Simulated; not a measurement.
# PbO8Cr2AgWCoBa2F6, a composed functional: a self-consistent calculation at fixed positions

Program: an electronic-structure code (development build), plane waves with its own PAW datasets. The cell is a stack of two films. It was generated, and needn't be a real material.

## Input

Lengths are in Å, energies in eV and positions fractional. Keys for the starting density, mixing and convergence are left out.

```yaml
crystal:
  lattice:
    - [5.480766, -0.00492, 0.000899]
    - [2.74313, -5.789389, -0.006003]
    - [0.001652, 0.011268, 10.070604]
  atoms:
    - { symbol: Pb, position: [0.324832, 0.994154, 0.413579] }
    - { symbol: O, position: [0.071065, 0.768305, 0.330162] }
    - { symbol: O, position: [0.547398, 0.998833, 0.191785] }
    - { symbol: O, position: [0.881391, 0.620972, 0.100874] }
    - { symbol: O, position: [0.111613, 0.915793, 0.078341] }
    - { symbol: Cr, position: [0.912092, 0.826976, 0.177439] }
    - { symbol: O, position: [0.655045, 0.614954, 0.370625] }
    - { symbol: O, position: [0.436213, 0.277728, 0.387521] }
    - { symbol: O, position: [0.470729, 0.460892, 0.15027] }
    - { symbol: O, position: [0.938591, 0.232694, 0.281076] }
    - { symbol: Ag, position: [0.210033, 0.252825, 0.061373] }
    - { symbol: Cr, position: [0.611535, 0.434012, 0.285392] }
    - { symbol: W, position: [0.567226, 0.656331, 0.786493] }
    - { symbol: Co, position: [0.876934, 0.998943, 0.560796] }
    - { symbol: Ba, position: [0.890204, 0.989453, 0.886456] }
    - { symbol: Ba, position: [0.207339, 0.321347, 0.674929] }
    - { symbol: F, position: [0.868046, 0.5, 0.893921] }
    - { symbol: F, position: [0.382176, 0.969386, 0.888314] }
    - { symbol: F, position: [0.229364, 0.795806, 0.681624] }
    - { symbol: F, position: [0.705912, 0.353338, 0.672842] }
    - { symbol: F, position: [0.721358, 0.823711, 0.67664] }
    - { symbol: F, position: [0.371129, 0.515971, 0.888621] }
kpoints:
  mp_grid: { grid: [4, 3, 2], shift: [0.5, 0.0, 0.0] }
magnetization:
  spin_polarized: false
scf:
  occupations: { method: fermi_dirac, width: 0.0923 }
  lower_state_search: "off"
hamiltonian:
  pseudopotentials: { kind: paw }
  xc:
    exchange: { pbe: { weight: 1.0, kappa: 1.007, mu: 0.2293 } }
    correlation: { pbe: { weight: 1.0, beta: 0.0455 } }
basis:
  ecutwfc: 420
```

## Result

- Free energy: -63265.0339 eV per cell, -2875.6834 eV per atom (its zero depends on the PAW datasets)
- Energy extrapolated to zero smearing: -63264.7839 eV per cell
- Valence electrons: 202
- k-points at the start of the run: 12
- Spin: not polarised

Electrons near each atom are the smooth valence density's integral over a sphere (radii in Å: Pb 1.40, O 0.95, Cr 1.40, Ag 1.40, W 1.40, Co 1.39, Ba 1.40, F 0.96). The spheres may overlap, only waves up to 11 Å⁻¹ are summed, and the values aren't ionic charges.

| Atom | Electrons |
|---|---|
| Pb 1 | 11.97 |
| O 2 | 5.60 |
| O 3 | 5.57 |
| O 4 | 5.74 |
| O 5 | 5.71 |
| Cr 6 | 15.86 |
| O 7 | 5.85 |
| O 8 | 5.57 |
| O 9 | 5.80 |
| O 10 | 5.65 |
| Ag 11 | 17.90 |
| Cr 12 | 16.82 |
| W 13 | 13.12 |
| Co 14 | 16.21 |
| Ba 15 | 7.54 |
| Ba 16 | 7.37 |
| F 17 | 6.80 |
| F 18 | 6.74 |
| F 19 | 6.77 |
| F 20 | 6.72 |
| F 21 | 6.78 |
| F 22 | 6.74 |

Long-wave Fourier components of the smooth valence density, as its integral over the cell times exp(-iG·r), in electrons:

| h k l | d, Å | Re | Im |
|---|---|---|---|
| 0 0 1 | 10.071 | 8.76 | -10.3 |
| 0 1 0 | 5.787 | 10.1 | 5.52 |
| 0 0 2 | 5.035 | -19.0 | -7.85 |
| 0 1 -1 | 5.022 | -4.87 | -1.46 |
| 0 1 1 | 5.013 | -27.7 | -1.01 |
| 1 1 0 | 4.956 | 7.26 | -4.01 |
| 1 0 0 | 4.951 | 0.41 | 5.93 |
| 1 1 -1 | 4.448 | -30.6 | -5.92 |
| 1 1 1 | 4.446 | -11.1 | -0.65 |
| 1 0 1 | 4.445 | 3.51 | -19.3 |
| 1 0 -1 | 4.441 | 8.97 | -11.5 |
| 0 1 -2 | 3.803 | 24.5 | -2.01 |
| 0 1 2 | 3.794 | 20.6 | -30.6 |
| 1 1 -2 | 3.533 | -41.6 | -0.14 |

This state isn't known to be the ground state.
